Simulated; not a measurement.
# AgTe2F12, r2SCAN: a self-consistent calculation at fixed positions

Program: an electronic-structure code (development build), plane waves with its own PAW datasets. The cell is a known structure type with other elements put in, at an estimated volume. It was generated, and needn't be a real material.

## Input

Lengths are in Å, energies in eV and positions fractional. Keys for the starting density, mixing and convergence are left out.

```yaml
crystal:
  lattice:
    - [5.301056, 0.0, 0.0]
    - [2.31906, 5.039677, 0.0]
    - [0.152365, 2.338797, 8.594651]
  atoms:
    - { symbol: Ag, position: [0.5, 0.5, 0.5] }
    - { symbol: Te, position: [0.73221, 0.01298, 0.234] }
    - { symbol: Te, position: [0.26779, 0.98702, 0.766] }
    - { symbol: F, position: [0.3479, 0.2279, 0.2258] }
    - { symbol: F, position: [0.6521, 0.7721, 0.7742] }
    - { symbol: F, position: [0.7739, 0.2253, 0.3719] }
    - { symbol: F, position: [0.2261, 0.7747, 0.6281] }
    - { symbol: F, position: [0.6906, 0.773, 0.1338] }
    - { symbol: F, position: [0.3094, 0.227, 0.8662] }
    - { symbol: F, position: [0.7935, 0.2401, 0.0606] }
    - { symbol: F, position: [0.2065, 0.7599, 0.9394] }
    - { symbol: F, position: [0.6922, 0.7728, 0.431] }
    - { symbol: F, position: [0.3078, 0.2272, 0.569] }
    - { symbol: F, position: [0.1209, 0.792, 0.2899] }
    - { symbol: F, position: [0.8791, 0.208, 0.7101] }
kpoints:
  mp_grid: { grid: [4, 4, 2], shift: [0.0, 0.0, 0.5] }
magnetization:
  spin_polarized: false
scf:
  occupations: { method: fermi_dirac }
  lower_state_search: "off"
hamiltonian:
  pseudopotentials: { kind: paw }
  xc: r2scan
basis:
  ecutwfc: 500
```

## Result

- Free energy: -31304.7671 eV per cell, -2086.9845 eV per atom (its zero depends on the PAW datasets)
- Energy extrapolated to zero smearing: -31304.7149 eV per cell
- Valence electrons: 135
- k-points at the start of the run: 16
- Spin: not polarised

Electrons near each atom are the smooth valence density's integral over a sphere (radii in Å: Ag 1.40, Te 1.40, F 0.96). The spheres may overlap, only waves up to 11 Å⁻¹ are summed, and the values aren't ionic charges.

| Atom | Electrons |
|---|---|
| Ag 1 | 18.02 |
| Te 2 | 15.13 |
| Te 3 | 15.13 |
| F 4 | 6.74 |
| F 5 | 6.74 |
| F 6 | 6.75 |
| F 7 | 6.75 |
| F 8 | 6.75 |
| F 9 | 6.75 |
| F 10 | 6.75 |
| F 11 | 6.75 |
| F 12 | 6.75 |
| F 13 | 6.75 |
| F 14 | 6.75 |
| F 15 | 6.75 |

Long-wave Fourier components of the smooth valence density, as its integral over the cell times exp(-iG·r), in electrons:

| h k l | d, Å | Re | Im |
|---|---|---|---|
| 0 0 1 | 8.595 | -16.4 | 0.00 |
| 0 1 0 | 4.863 | 19.8 | 0.00 |
| 0 1 1 | 4.808 | 14.9 | 0.00 |
| 1 0 0 | 4.793 | -20.4 | 0.00 |
| 1 1 0 | 4.509 | 14.7 | 0.00 |
| 1 0 -1 | 4.371 | -16.7 | 0.00 |
| 0 0 2 | 4.297 | -14.7 | 0.00 |
| 1 1 1 | 4.269 | 16.4 | 0.00 |
| 1 0 1 | 4.023 | 44.2 | 0.00 |
| 0 1 -1 | 3.824 | 16.5 | 0.00 |
| 1 1 -1 | 3.764 | -41.8 | 0.00 |
| 0 1 2 | 3.745 | -41.1 | 0.00 |
| 1 1 2 | 3.378 | 17.2 | 0.00 |
| 1 0 -2 | 3.366 | -16.0 | 0.00 |

This state isn't known to be the ground state.
